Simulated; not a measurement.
# O8B4Ni2, a composed functional: a self-consistent calculation at fixed positions

Program: an electronic-structure code (development build), plane waves with its own PAW datasets. The cell is disordered. It was generated, and needn't be a real material.

## Input

Lengths are in Å, energies in eV and positions fractional. Keys for the starting density, mixing and convergence are left out.

```yaml
crystal:
  lattice:
    - [5.223067, 0.497078, 0.496294]
    - [1.131172, 4.888663, 0.754232]
    - [0.469133, -0.359112, 4.870932]
  atoms:
    - { symbol: O, position: [0.497198, 0.214825, 0.645419] }
    - { symbol: O, position: [0.905236, 0.797371, 0.012736] }
    - { symbol: O, position: [0.909014, 0.374707, 0.974302] }
    - { symbol: O, position: [0.030635, 0.216833, 0.294515] }
    - { symbol: B, position: [0.011815, 0.838148, 0.364795] }
    - { symbol: B, position: [0.982008, 0.468826, 0.58197] }
    - { symbol: B, position: [0.869359, 0.107049, 0.69588] }
    - { symbol: B, position: [0.571605, 0.618765, 0.65933] }
    - { symbol: Ni, position: [0.309867, 0.443717, 0.043522] }
    - { symbol: Ni, position: [0.249994, 0.977639, 0.917758] }
    - { symbol: O, position: [0.352054, 0.054861, 0.422305] }
    - { symbol: O, position: [0.614924, 0.672282, 0.047107] }
    - { symbol: O, position: [0.318413, 0.538262, 0.475634] }
    - { symbol: O, position: [0.66934, 0.394474, 0.316438] }
kpoints:
  mp_grid: { grid: [4, 4, 4], shift: [0.0, 0.5, 0.5] }
magnetization:
  spin_polarized: false
scf:
  occupations: { method: fermi_dirac }
  lower_state_search: "off"
hamiltonian:
  pseudopotentials: { kind: paw }
  xc: { exchange: { slater: 0.87, rpbe: 0.13 }, correlation: pbesol }
total_charge: 2
basis:
  ecutwfc: 420
```

## Result

- Free energy: -16507.5285 eV per cell, -1179.1092 eV per atom (its zero depends on the PAW datasets)
- Energy extrapolated to zero smearing: -16507.3546 eV per cell
- Valence electrons: 94
- k-points at the start of the run: 32
- Spin: not polarised

Electrons near each atom are the smooth valence density's integral over a sphere (radii in Å: O 0.95, B 1.15, Ni 1.38). The spheres may overlap, only waves up to 11 Å⁻¹ are summed, and the values aren't ionic charges.

| Atom | Electrons |
|---|---|
| O 1 | 5.33 |
| O 2 | 5.30 |
| O 3 | 5.36 |
| O 4 | 5.40 |
| B 5 | 2.20 |
| B 6 | 2.37 |
| B 7 | 2.21 |
| B 8 | 2.19 |
| Ni 9 | 17.18 |
| Ni 10 | 17.37 |
| O 11 | 5.24 |
| O 12 | 5.28 |
| O 13 | 5.42 |
| O 14 | 5.31 |

Long-wave Fourier components of the smooth valence density, as its integral over the cell times exp(-iG·r), in electrons:

| h k l | d, Å | Re | Im |
|---|---|---|---|
| 1 0 0 | 4.919 | -5.41 | -24.5 |
| 0 0 1 | 4.821 | 23.0 | -3.33 |
| 0 1 0 | 4.793 | -6.48 | -9.69 |
| 1 1 0 | 4.147 | 2.90 | -6.07 |
| 1 0 1 | 3.754 | 7.38 | -14.4 |
| 0 1 1 | 3.473 | -5.58 | 18.0 |
| 1 1 1 | 3.447 | 0.67 | -6.28 |
| 0 1 -1 | 3.329 | 0.72 | -4.68 |
| 1 0 -1 | 3.199 | 1.02 | -9.97 |
| 1 -1 0 | 2.994 | 10.3 | -7.37 |
| 1 1 -1 | 2.908 | -3.79 | -2.50 |
| 1 -1 1 | 2.627 | 18.9 | -5.53 |
| 2 1 0 | 2.537 | 2.68 | -7.12 |
| 1 2 0 | 2.484 | -3.75 | -21.1 |

This state isn't known to be the ground state.
